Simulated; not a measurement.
# Sb4Ti4, r2SCAN: a self-consistent calculation at fixed positions

Program: an electronic-structure code (development build), plane waves with its own PAW datasets. The cell is a known structure type with other elements put in, then strained and with its atoms displaced. It was generated, and needn't be a real material.

## Input

Lengths are in Å, energies in eV and positions fractional. Keys for the starting density, mixing and convergence are left out.

```yaml
crystal:
  lattice:
    - [2.000965, 3.443608, -0.052058]
    - [-1.980869, 3.432006, -0.022662]
    - [-0.099059, -0.145375, 13.577961]
  atoms:
    - { symbol: Sb, position: [0.958743, 0.012243, 0.04024] }
    - { symbol: Sb, position: [0.995458, 0.090471, 0.483948] }
    - { symbol: Sb, position: [0.311459, 0.359267, 0.76035] }
    - { symbol: Sb, position: [0.72263, 0.687359, 0.244767] }
    - { symbol: Ti, position: [0.328241, 0.371866, 0.120367] }
    - { symbol: Ti, position: [0.668968, 0.719331, 0.596076] }
    - { symbol: Ti, position: [0.318994, 0.37975, 0.347668] }
    - { symbol: Ti, position: [0.643941, 0.686285, 0.868148] }
kpoints:
  mp_grid: { grid: [5, 5, 2], shift: [0.5, 0.5, 0.0] }
magnetization:
  spin_polarized: false
scf:
  occupations: { method: fermi_dirac }
  lower_state_search: "off"
hamiltonian:
  pseudopotentials: { kind: paw }
  xc: r2scan
basis:
  ecutwfc: 500
```

## Result

- Free energy: -36015.3574 eV per cell, -4501.9197 eV per atom (its zero depends on the PAW datasets)
- Energy extrapolated to zero smearing: -36015.2374 eV per cell
- Valence electrons: 108
- k-points at the start of the run: 26
- Spin: not polarised

Electrons near each atom are the smooth valence density's integral over a sphere (radii in Å: Sb 1.40, Ti 1.40). The spheres may overlap, only waves up to 11 Å⁻¹ are summed, and the values aren't ionic charges.

| Atom | Electrons |
|---|---|
| Sb 1 | 13.46 |
| Sb 2 | 13.34 |
| Sb 3 | 13.25 |
| Sb 4 | 13.43 |
| Ti 5 | 11.14 |
| Ti 6 | 10.61 |
| Ti 7 | 10.86 |
| Ti 8 | 10.63 |

Long-wave Fourier components of the smooth valence density, as its integral over the cell times exp(-iG·r), in electrons:

| h k l | d, Å | Re | Im |
|---|---|---|---|
| 0 0 1 | 13.575 | 1.09 | -7.45 |
| 0 0 2 | 6.787 | -1.96 | -2.89 |
| 0 0 3 | 4.525 | -8.30 | -6.27 |
| 1 0 0 | 3.454 | -1.88 | 2.23 |
| 1 1 0 | 3.437 | -9.82 | 3.26 |
| 0 1 0 | 3.437 | -7.91 | -0.79 |
| 0 0 4 | 3.394 | 5.90 | -18.5 |
| 1 0 -1 | 3.366 | -1.94 | 5.19 |
| 1 1 -1 | 3.349 | -3.00 | 9.94 |
| 0 1 1 | 3.333 | -3.06 | 1.48 |
| 0 1 -1 | 3.330 | 1.46 | 2.03 |
| 1 0 1 | 3.329 | -1.68 | -6.37 |
| 1 1 1 | 3.315 | 7.89 | 5.72 |
| 1 0 -2 | 3.108 | 18.9 | 8.82 |

This state isn't known to be the ground state.
